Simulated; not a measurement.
# Au5Cs, r2SCANh: a self-consistent calculation at fixed positions

Program: an electronic-structure code (development build), plane waves with its own PAW datasets. The cell is a known structure type with other elements put in, then strained and with its atoms displaced. It was generated, and needn't be a real material.

## Input

Lengths are in Å, energies in eV and positions fractional. Keys for the starting density, mixing and convergence are left out.

```yaml
crystal:
  lattice:
    - [2.845927, 4.969681, -0.003895]
    - [-2.903791, 5.00309, -0.019908]
    - [0.012676, -0.010879, 4.517987]
  atoms:
    - { symbol: Au, position: [0.499091, 0.496074, 0.498603] }
    - { symbol: Au, position: [0.496713, 0.996366, 0.496429] }
    - { symbol: Au, position: [0.999752, 0.503543, 0.508318] }
    - { symbol: Au, position: [0.328338, 0.329784, 0.990358] }
    - { symbol: Au, position: [0.657475, 0.667296, 0.005157] }
    - { symbol: Cs, position: [0.988135, 0.018192, 0.9879] }
kpoints:
  mp_grid: { grid: [2, 2, 3], shift: [0, 0, 0] }
magnetization:
  spin_polarized: false
scf:
  occupations: { method: fermi_dirac }
hamiltonian:
  pseudopotentials: { kind: paw }
  xc: r2scanh
basis:
  ecutwfc: 500
```

## Result

The hybrid ran on the mesh above. Its free energy and density were then corrected to a 4×4×4 mesh, by adding the change that an r2SCAN run showed between the two meshes.

- Free energy: -71498.2426 eV per cell, -11916.3738 eV per atom (its zero depends on the PAW datasets)
- Valence electrons: 104
- k-points at the start of the run: 8
- Spin: not polarised

Electrons near each atom are the smooth valence density's integral over a sphere (radii in Å: Au 1.40, Cs 1.40). The spheres may overlap, only waves up to 11 Å⁻¹ are summed, and the values aren't ionic charges.

| Atom | Electrons |
|---|---|
| Au 1 | 17.89 |
| Au 2 | 17.89 |
| Au 3 | 17.89 |
| Au 4 | 17.92 |
| Au 5 | 17.92 |
| Cs 6 | 6.75 |

Long-wave Fourier components of the smooth valence density, as its integral over the cell times exp(-iG·r), in electrons:

| h k l | d, Å | Re | Im |
|---|---|---|---|
| 0 1 0 | 5.006 | -25.5 | -0.48 |
| 1 1 0 | 4.986 | -25.8 | -0.96 |
| 1 0 0 | 4.956 | -26.1 | -0.68 |
| 0 0 1 | 4.518 | -9.81 | 1.15 |
| 0 1 -1 | 3.366 | 2.84 | -0.03 |
| 1 1 -1 | 3.356 | 4.67 | -0.49 |
| 1 0 1 | 3.343 | 4.35 | 1.22 |
| 0 1 1 | 3.342 | 4.93 | -1.51 |
| 1 1 1 | 3.340 | 2.57 | -1.40 |
| 1 0 -1 | 3.335 | 2.33 | -1.19 |
| 1 2 0 | 2.892 | 14.0 | -0.84 |
| 1 -1 0 | 2.875 | 13.9 | 0.84 |
| 2 1 0 | 2.863 | 13.8 | 2.83 |
| 0 2 0 | 2.503 | 20.8 | -0.11 |

This state isn't known to be the ground state.
